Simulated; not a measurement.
# Bi3Tl3Se6, PBE: a self-consistent calculation at fixed positions

Program: an electronic-structure code (development build), plane waves with its own PAW datasets. The cell is a known structure type with other elements put in, then strained and with its atoms displaced. It was generated, and needn't be a real material.

## Input

Lengths are in Å, energies in eV and positions fractional. Keys for the starting density, mixing and convergence are left out.

```yaml
crystal:
  lattice:
    - [4.259038, -0.014139, 0.011201]
    - [-2.141763, 3.726687, -0.015315]
    - [0.052709, -0.052783, 20.071379]
  atoms:
    - { symbol: Bi, position: [0.039932, 0.936255, 0.985955] }
    - { symbol: Tl, position: [0.031824, 0.064145, 0.491514] }
    - { symbol: Bi, position: [0.337977, 0.599308, 0.676491] }
    - { symbol: Bi, position: [0.70821, 0.426457, 0.329061] }
    - { symbol: Tl, position: [0.347565, 0.755586, 0.14541] }
    - { symbol: Tl, position: [0.728203, 0.307414, 0.826116] }
    - { symbol: Se, position: [0.966206, 0.016139, 0.256649] }
    - { symbol: Se, position: [0.984699, 0.923922, 0.727456] }
    - { symbol: Se, position: [0.371342, 0.668525, 0.933192] }
    - { symbol: Se, position: [0.757901, 0.378567, 0.07085] }
    - { symbol: Se, position: [0.406208, 0.715162, 0.41352] }
    - { symbol: Se, position: [0.685715, 0.333421, 0.589741] }
kpoints:
  mp_grid: { grid: [5, 5, 1], shift: [0.0, 0.0, 0.5] }
magnetization:
  spin_polarized: false
scf:
  occupations: { method: fermi_dirac }
  lower_state_search: "off"
hamiltonian:
  pseudopotentials: { kind: paw }
  xc: pbe
basis:
  ecutwfc: 420
```

## Result

- Free energy: -104338.0638 eV per cell, -8694.8387 eV per atom (its zero depends on the PAW datasets)
- Energy extrapolated to zero smearing: -104338.0441 eV per cell
- Valence electrons: 180
- k-points at the start of the run: 13
- Spin: not polarised

Electrons near each atom are the smooth valence density's integral over a sphere (radii in Å: Bi 1.40, Tl 1.40, Se 1.40). The spheres may overlap, only waves up to 11 Å⁻¹ are summed, and the values aren't ionic charges.

| Atom | Electrons |
|---|---|
| Bi 1 | 12.91 |
| Tl 2 | 11.25 |
| Bi 3 | 12.83 |
| Bi 4 | 12.74 |
| Tl 5 | 11.29 |
| Tl 6 | 11.23 |
| Se 7 | 15.01 |
| Se 8 | 15.21 |
| Se 9 | 15.22 |
| Se 10 | 15.11 |
| Se 11 | 15.04 |
| Se 12 | 14.95 |

Long-wave Fourier components of the smooth valence density, as its integral over the cell times exp(-iG·r), in electrons:

| h k l | d, Å | Re | Im |
|---|---|---|---|
| 0 0 1 | 20.071 | 0.91 | 1.83 |
| 0 0 2 | 10.036 | 3.34 | -1.38 |
| 0 0 3 | 6.690 | 23.7 | -4.77 |
| 0 0 4 | 5.018 | 4.97 | 8.00 |
| 0 0 5 | 4.014 | -9.58 | 2.32 |
| 0 1 0 | 3.720 | -2.94 | 10.3 |
| 1 -1 0 | 3.707 | -2.39 | 0.84 |
| 1 0 0 | 3.686 | 5.26 | 10.1 |
| 0 1 -1 | 3.661 | -2.17 | 11.8 |
| 0 1 1 | 3.654 | 0.59 | 4.16 |
| 1 -1 1 | 3.650 | -8.18 | -3.40 |
| 1 -1 -1 | 3.640 | -12.6 | -4.65 |
| 1 0 1 | 3.626 | 7.56 | -2.79 |
| 1 0 -1 | 3.624 | 0.90 | -2.79 |

This state isn't known to be the ground state.
